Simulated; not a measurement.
# K2Tb2S2, PBE: a self-consistent calculation at fixed positions

Program: an electronic-structure code (development build), plane waves with its own PAW datasets. The cell is a known structure type with other elements put in, then strained and with its atoms displaced. It was generated, and needn't be a real material.

## Input

Lengths are in Å, energies in eV and positions fractional. Keys for the starting density, mixing and convergence are left out.

```yaml
crystal:
  lattice:
    - [2.806552, 4.811663, -0.006738]
    - [-2.744915, 4.776076, 0.009869]
    - [-0.027274, 0.002969, 9.108249]
  atoms:
    - { symbol: K, position: [0.998832, 0.982414, 0.995428] }
    - { symbol: K, position: [0.04108, 0.978053, 0.48774] }
    - { symbol: Tb, position: [0.718376, 0.68249, 0.272531] }
    - { symbol: Tb, position: [0.302902, 0.355423, 0.750726] }
    - { symbol: S, position: [0.350703, 0.28568, 0.246334] }
    - { symbol: S, position: [0.641099, 0.668209, 0.715188] }
kpoints:
  mp_grid: { grid: [4, 4, 2], shift: [0.5, 0.0, 0.0] }
magnetization:
  spin_polarized: false
scf:
  occupations: { method: fermi_dirac }
  lower_state_search: "off"
hamiltonian:
  pseudopotentials: { kind: paw }
  xc: pbe
basis:
  ecutwfc: 420
```

## Result

- Free energy: -24760.5973 eV per cell, -4126.7662 eV per atom (its zero depends on the PAW datasets)
- Energy extrapolated to zero smearing: -24759.6778 eV per cell
- Valence electrons: 68
- k-points at the start of the run: 16
- Spin: not polarised

Electrons near each atom are the smooth valence density's integral over a sphere (radii in Å: K 1.40, Tb 1.40, S 1.32). The spheres may overlap, only waves up to 11 Å⁻¹ are summed, and the values aren't ionic charges.

| Atom | Electrons |
|---|---|
| K 1 | 7.82 |
| K 2 | 7.83 |
| Tb 3 | 16.81 |
| Tb 4 | 16.79 |
| S 5 | 5.14 |
| S 6 | 5.12 |

Long-wave Fourier components of the smooth valence density, as its integral over the cell times exp(-iG·r), in electrons:

| h k l | d, Å | Re | Im |
|---|---|---|---|
| 0 0 1 | 9.108 | -3.47 | -0.37 |
| 1 0 0 | 4.831 | -0.15 | -1.31 |
| 1 1 0 | 4.794 | -11.7 | 3.04 |
| 0 1 0 | 4.777 | -5.28 | 3.07 |
| 0 0 2 | 4.554 | -24.1 | 3.60 |
| 1 0 -1 | 4.276 | -19.7 | 1.16 |
| 1 0 1 | 4.259 | 21.9 | -3.42 |
| 1 1 1 | 4.243 | -11.5 | 8.34 |
| 1 1 -1 | 4.241 | 15.3 | -1.06 |
| 0 1 1 | 4.240 | 17.9 | -7.33 |
| 0 1 -1 | 4.221 | -15.4 | 1.48 |
| 1 0 -2 | 3.322 | 23.0 | -2.26 |
| 1 0 2 | 3.306 | 18.5 | 0.35 |
| 0 1 2 | 3.305 | 23.2 | 1.13 |

This state isn't known to be the ground state.
